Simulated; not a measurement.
# Zr4Cu2S8, a composed functional: a self-consistent calculation at fixed positions

Program: an electronic-structure code (development build), plane waves with its own PAW datasets. The cell is a slab in vacuum. It was generated, and needn't be a real material.

## Input

Lengths are in Å, energies in eV and positions fractional. Keys for the starting density, mixing and convergence are left out.

```yaml
crystal:
  lattice:
    - [7.664256, 0.0, 0.0]
    - [3.363227, -6.5023, 0.0]
    - [0.0, 0.0, 21.63628384]
  atoms:
    - { symbol: Zr, position: [0.921861, 0.887131, 0.60508707] }
    - { symbol: Zr, position: [0.781307, 0.740141, 0.45869008] }
    - { symbol: Zr, position: [0.430068, 0.896104, 0.60714141] }
    - { symbol: Zr, position: [0.92128, 0.363771, 0.60087421] }
    - { symbol: Cu, position: [0.12205, 0.039633, 0.426846] }
    - { symbol: Cu, position: [0.426187, 0.402337, 0.50358425] }
    - { symbol: S, position: [0.62967, 0.538173, 0.53663766] }
    - { symbol: S, position: [0.107002, 0.035514, 0.53468676] }
    - { symbol: S, position: [0.088727, 0.540541, 0.53314886] }
    - { symbol: S, position: [0.897607, 0.441135, 0.39895466] }
    - { symbol: S, position: [0.418193, 0.408662, 0.40205252] }
    - { symbol: S, position: [0.92111, 0.884209, 0.39285859] }
    - { symbol: S, position: [0.58608, 0.069346, 0.5349119] }
    - { symbol: S, position: [0.429161, 0.903379, 0.39734755] }
kpoints:
  mp_grid: { grid: [3, 3, 1], shift: [0.5, 0.5, 0.0] }
magnetization:
  spin_polarized: false
scf:
  occupations: { method: fermi_dirac }
  lower_state_search: "off"
hamiltonian:
  pseudopotentials: { kind: paw }
  xc: { exchange: rpw86, correlation: pbe }
efield:
  axis: 3
  dipole_correction: true
basis:
  ecutwfc: 420
```

## Result

- Free energy: -37532.1762 eV per cell, -2680.8697 eV per atom (its zero depends on the PAW datasets)
- Energy extrapolated to zero smearing: -37531.8414 eV per cell
- Valence electrons: 134
- k-points at the start of the run: 5
- Spin: not polarised

Electrons near each atom are the smooth valence density's integral over a sphere (radii in Å: Zr 1.40, Cu 1.40, S 1.32). The spheres may overlap, only waves up to 11 Å⁻¹ are summed, and the values aren't ionic charges.

| Atom | Electrons |
|---|---|
| Zr 1 | 9.78 |
| Zr 2 | 10.15 |
| Zr 3 | 9.76 |
| Zr 4 | 9.91 |
| Cu 5 | 18.45 |
| Cu 6 | 18.71 |
| S 7 | 5.40 |
| S 8 | 5.38 |
| S 9 | 5.35 |
| S 10 | 5.17 |
| S 11 | 4.95 |
| S 12 | 5.26 |
| S 13 | 5.37 |
| S 14 | 5.12 |

Long-wave Fourier components of the smooth valence density, as its integral over the cell times exp(-iG·r), in electrons:

| h k l | d, Å | Re | Im |
|---|---|---|---|
| 0 0 1 | 21.636 | -117 | 1.36 |
| 0 0 2 | 10.818 | 74.8 | -0.64 |
| 0 0 3 | 7.212 | -26.2 | -2.05 |
| 1 0 0 | 6.808 | 7.55 | -3.86 |
| 0 1 0 | 6.502 | 9.67 | 1.23 |
| 1 0 1 | 6.494 | -9.86 | 2.93 |
| 1 0 -1 | 6.494 | 1.08 | 5.68 |
| 1 1 0 | 6.392 | 3.01 | -7.26 |
| 0 1 1 | 6.227 | -6.92 | -1.34 |
| 0 1 -1 | 6.227 | -4.71 | 2.20 |
| 1 1 1 | 6.130 | -3.98 | 1.14 |
| 1 1 -1 | 6.130 | -2.75 | 6.68 |
| 1 0 2 | 5.762 | 5.19 | -1.68 |
| 1 0 -2 | 5.762 | -12.7 | -8.68 |

This state isn't known to be the ground state.
